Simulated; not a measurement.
# GaClBa2, r2SCAN: a self-consistent calculation at fixed positions

Program: an electronic-structure code (development build), plane waves with its own PAW datasets. The cell is a known structure type with other elements put in, at an estimated volume. It was generated, and needn't be a real material.

## Input

Lengths are in Å, energies in eV and positions fractional. Keys for the starting density, mixing and convergence are left out.

```yaml
crystal:
  lattice:
    - [2.34052, 4.053896, 0.0]
    - [-2.34052, 4.053896, 0.0]
    - [-2.34052, 1.351295, 7.651797]
  atoms:
    - { symbol: Ga, position: [0.5, 0.0, 0.5] }
    - { symbol: Cl, position: [0.0, 0.0, 0.0] }
    - { symbol: Ba, position: [0.245, 0.51, 0.735] }
    - { symbol: Ba, position: [0.755, 0.49, 0.265] }
kpoints:
  mp_grid: { grid: [5, 5, 3], shift: [0.0, 0.0, 0.0] }
magnetization:
  spin_polarized: false
scf:
  occupations: { method: fermi_dirac }
  lower_state_search: "off"
hamiltonian:
  pseudopotentials: { kind: paw }
  xc: r2scan
basis:
  ecutwfc: 500
```

## Result

- Free energy: -16807.4136 eV per cell, -4201.8534 eV per atom (its zero depends on the PAW datasets)
- Energy extrapolated to zero smearing: -16807.3413 eV per cell
- Valence electrons: 40
- k-points at the start of the run: 24
- Spin: not polarised

Electrons near each atom are the smooth valence density's integral over a sphere (radii in Å: Ga 1.40, Cl 1.28, Ba 1.40). The spheres may overlap, only waves up to 11 Å⁻¹ are summed, and the values aren't ionic charges.

| Atom | Electrons |
|---|---|
| Ga 1 | 11.96 |
| Cl 2 | 6.23 |
| Ba 3 | 7.35 |
| Ba 4 | 7.35 |

Long-wave Fourier components of the smooth valence density, as its integral over the cell times exp(-iG·r), in electrons:

| h k l | d, Å | Re | Im |
|---|---|---|---|
| 0 0 1 | 7.652 | -7.59 | 0.00 |
| 1 1 0 | 3.992 | -5.32 | 0.00 |
| 0 1 1 | 3.992 | -5.32 | 0.00 |
| 1 0 0 | 3.992 | -5.32 | 0.00 |
| 0 0 2 | 3.826 | 5.21 | 0.00 |
| 1 1 1 | 3.822 | 5.21 | 0.00 |
| 0 1 0 | 3.822 | 5.21 | 0.00 |
| 1 0 -1 | 3.822 | 5.21 | 0.00 |
| 1 1 -1 | 3.311 | 21.6 | 0.00 |
| 0 1 2 | 3.311 | 21.6 | 0.00 |
| 1 0 1 | 3.311 | 21.6 | 0.00 |
| 1 1 2 | 3.039 | -4.46 | 0.00 |
| 0 1 -1 | 3.039 | -4.46 | 0.00 |
| 1 0 -2 | 3.039 | -4.46 | 0.00 |

This state isn't known to be the ground state.
